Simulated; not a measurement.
# FeV3, HSE06: a self-consistent calculation at fixed positions

Program: an electronic-structure code (development build), plane waves with its own PAW datasets. The cell is a known structure type with other elements put in, then strained and with its atoms displaced. It was generated, and needn't be a real material.

## Input

Lengths are in Å, energies in eV and positions fractional. Keys for the starting density, mixing and convergence are left out.

```yaml
crystal:
  lattice:
    - [0.127695, 3.703729, 0.030543]
    - [3.698437, 0.127695, -0.031378]
    - [1.947947, 1.881758, -3.937427]
  atoms:
    - { symbol: Fe, position: [0.477368, 0.468155, 0.009859], spin: 4.0 }
    - { symbol: V, position: [0.033356, 0.965709, 0.009204], spin: 2.0 }
    - { symbol: V, position: [0.735853, 0.238365, 0.521766], spin: 2.0 }
    - { symbol: V, position: [0.239638, 0.743584, 0.497731], spin: 2.0 }
kpoints:
  mp_grid: { grid: [5, 5, 5], shift: [0, 0, 0] }
magnetization:
  spin_polarized: true
scf:
  occupations: { method: fermi_dirac, width: 0.1448 }
hamiltonian:
  pseudopotentials: { kind: paw }
  xc: hse06
basis:
  ecutwfc: 420
```

## Result

- Free energy: -13211.3207 eV per cell, -3302.8302 eV per atom (its zero depends on the PAW datasets)
- Energy extrapolated to zero smearing: -13211.2549 eV per cell
- Valence electrons: 55
- k-points at the start of the run: 63
- Spin: collinear
- Total spin moment of the cell: about 1.0 μB

Electrons near each atom are the smooth valence density's integral over a sphere (radii in Å: Fe 1.40, V 1.40). The spheres may overlap, only waves up to 11 Å⁻¹ are summed, and the values aren't ionic charges. The spin moments are the program's own, from other spheres that don't overlap.

| Atom | Electrons | Spin moment, μB |
|---|---|---|
| Fe 1 | 15.86 | 2.87 |
| V 2 | 12.46 | -1.61 |
| V 3 | 12.46 | 1.68 |
| V 4 | 12.42 | -1.62 |

Long-wave Fourier components of the smooth valence density, as its integral over the cell times exp(-iG·r), in electrons:

| h k l | d, Å | Re | Im |
|---|---|---|---|
| 0 0 1 | 3.936 | 3.15 | -0.16 |
| 1 0 0 | 3.369 | -3.41 | -3.62 |
| 0 1 1 | 3.366 | -2.04 | -0.21 |
| 1 0 1 | 3.324 | -4.56 | -3.42 |
| 0 1 0 | 3.319 | -2.79 | -0.50 |
| 1 1 1 | 2.707 | 2.64 | 1.47 |
| 1 -1 0 | 2.526 | 2.38 | -3.87 |
| 1 1 2 | 2.231 | 28.0 | 1.45 |
| 1 1 0 | 2.230 | 27.7 | 4.84 |
| 1 0 -1 | 2.158 | -1.66 | -2.59 |
| 0 1 2 | 2.157 | -4.47 | 0.07 |
| 1 -1 -1 | 2.150 | 26.8 | -1.16 |
| 1 0 2 | 2.122 | -1.47 | -2.20 |
| 0 1 -1 | 2.121 | -3.86 | -0.82 |

This state isn't known to be the ground state.
